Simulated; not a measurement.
# S2KCr, PBE0: a self-consistent calculation at fixed positions

Program: an electronic-structure code (development build), plane waves with its own PAW datasets. The cell is strained, with displaced atoms. It was generated, and needn't be a real material.

## Input

Lengths are in Å, energies in eV and positions fractional. Keys for the starting density, mixing and convergence are left out.

```yaml
crystal:
  lattice:
    - [3.614607, -0.001222, 0.01404]
    - [-1.808362, 3.151061, 0.001184]
    - [0.028076, -2.081829, 7.066439]
  atoms:
    - { symbol: S, position: [0.26918, 0.541148, 0.829415] }
    - { symbol: S, position: [0.707869, 0.4412, 0.17287] }
    - { symbol: K, position: [0.488443, 0.99808, 0.49335] }
    - { symbol: Cr, position: [0.016317, 0.003843, 0.004257], spin: 3.0 }
kpoints:
  mp_grid: { grid: [4, 4, 2], shift: [0, 0, 0] }
magnetization:
  spin_polarized: true
scf:
  occupations: { method: fermi_dirac, width: 0.1019 }
hamiltonian:
  pseudopotentials: { kind: paw }
  xc: pbe0
basis:
  ecutwfc: 420
```

## Result

The hybrid ran on the mesh above. Its free energy and density were then corrected to a 6×6×3 mesh, by adding the change that a PBE run showed between the two meshes.

- Free energy: -6725.9900 eV per cell, -1681.4975 eV per atom (its zero depends on the PAW datasets)
- Valence electrons: 35
- k-points at the start of the run: 20
- Spin: collinear
- Total spin moment of the cell: about 3.0 μB

Electrons near each atom are the smooth valence density's integral over a sphere (radii in Å: S 1.32, K 1.40, Cr 1.40). The spheres may overlap, only waves up to 11 Å⁻¹ are summed, and the values aren't ionic charges. The spin moments are the program's own, from other spheres that don't overlap.

| Atom | Electrons | Spin moment, μB |
|---|---|---|
| S 1 | 5.46 | -0.09 |
| S 2 | 5.50 | -0.08 |
| K 3 | 7.88 | 0.00 |
| Cr 4 | 13.34 | 2.81 |

Long-wave Fourier components of the smooth valence density, as its integral over the cell times exp(-iG·r), in electrons:

| h k l | d, Å | Re | Im |
|---|---|---|---|
| 0 0 1 | 7.072 | 9.95 | -0.70 |
| 0 0 2 | 3.536 | 12.0 | -0.01 |
| 0 1 -1 | 3.114 | 3.31 | 0.11 |
| 1 0 0 | 3.105 | 3.17 | -1.42 |
| 1 -1 0 | 3.101 | 3.60 | -1.08 |
| 0 1 0 | 3.024 | 9.25 | -0.46 |
| 1 -1 1 | 3.011 | 9.27 | -0.52 |
| 1 0 -1 | 2.998 | 9.20 | -0.97 |
| 1 0 1 | 2.709 | 16.6 | -0.38 |
| 0 1 -2 | 2.702 | 16.7 | 0.17 |
| 1 -1 -1 | 2.695 | 16.7 | -0.28 |
| 0 1 1 | 2.536 | 1.34 | -0.78 |
| 1 -1 2 | 2.527 | 1.19 | -1.70 |
| 1 0 -2 | 2.510 | 1.44 | -0.61 |

This state isn't known to be the ground state. A hybrid can settle in a wrong state on a partly filled d or f shell, so these values are doubtful.
